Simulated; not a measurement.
# H6Cs2Be2, HSE06: a self-consistent calculation at fixed positions

Program: an electronic-structure code (development build), plane waves with its own PAW datasets. The cell is strained, with displaced atoms. It was generated, and needn't be a real material.

## Input

Lengths are in Å, energies in eV and positions fractional. Keys for the starting density, mixing and convergence are left out.

```yaml
crystal:
  lattice:
    - [5.089325, -0.006655, 0.007055]
    - [-0.007751, 5.960396, -0.001759]
    - [-2.406433, 0.00095, 7.471862]
  atoms:
    - { symbol: H, position: [0.886555, 0.252347, 0.635364] }
    - { symbol: H, position: [0.088455, 0.746203, 0.349562] }
    - { symbol: Cs, position: [0.184995, 0.75707, 0.770369] }
    - { symbol: Cs, position: [0.826664, 0.248476, 0.236077] }
    - { symbol: H, position: [0.703164, 0.437531, 0.833254] }
    - { symbol: H, position: [0.312254, 0.946706, 0.175938] }
    - { symbol: H, position: [0.290418, 0.55335, 0.177862] }
    - { symbol: H, position: [0.690033, 0.045221, 0.820511] }
    - { symbol: Be, position: [0.763552, 0.231272, 0.772084] }
    - { symbol: Be, position: [0.25447, 0.747004, 0.240008] }
kpoints:
  mp_grid: { grid: [2, 2, 2], shift: [0, 0, 0] }
magnetization:
  spin_polarized: false
scf:
  occupations: { method: fermi_dirac, width: 0.0404 }
hamiltonian:
  pseudopotentials: { kind: paw }
  xc: hse06
basis:
  ecutwfc: 420
```

## Result

The hybrid ran on the mesh above. Its free energy and density were then corrected to a 4×3×3 mesh, by adding the change that a PBE run showed between the two meshes.

- Free energy: -11633.6833 eV per cell, -1163.3683 eV per atom (its zero depends on the PAW datasets)
- Valence electrons: 28
- k-points at the start of the run: 8
- Spin: not polarised

Electrons near each atom are the smooth valence density's integral over a sphere (radii in Å: H 0.66, Cs 1.40, Be 1.31). The spheres may overlap, only waves up to 11 Å⁻¹ are summed, and the values aren't ionic charges.

| Atom | Electrons |
|---|---|
| H 1 | 0.70 |
| H 2 | 0.71 |
| Cs 3 | 6.69 |
| Cs 4 | 6.69 |
| H 5 | 0.71 |
| H 6 | 0.72 |
| H 7 | 0.75 |
| H 8 | 0.76 |
| Be 9 | 2.43 |
| Be 10 | 2.46 |

Long-wave Fourier components of the smooth valence density, as its integral over the cell times exp(-iG·r), in electrons:

| h k l | d, Å | Re | Im |
|---|---|---|---|
| 0 0 1 | 7.475 | 2.50 | -0.15 |
| 0 1 0 | 5.960 | 0.47 | -0.01 |
| 1 0 0 | 4.846 | 5.29 | -0.04 |
| 1 0 -1 | 4.788 | -4.51 | 0.19 |
| 0 1 -1 | 4.662 | 5.89 | -0.20 |
| 0 1 1 | 4.659 | -5.87 | 0.63 |
| 1 -1 0 | 3.765 | -12.1 | 0.29 |
| 1 1 0 | 3.755 | 11.8 | -0.21 |
| 0 0 2 | 3.738 | -12.8 | 0.43 |
| 1 -1 -1 | 3.737 | -3.86 | -0.02 |
| 1 1 -1 | 3.729 | 3.45 | -0.26 |
| 1 0 1 | 3.596 | 0.48 | -0.49 |
| 1 0 -2 | 3.526 | -2.57 | 0.11 |
| 0 1 -2 | 3.167 | 1.52 | -0.14 |

This state isn't known to be the ground state.
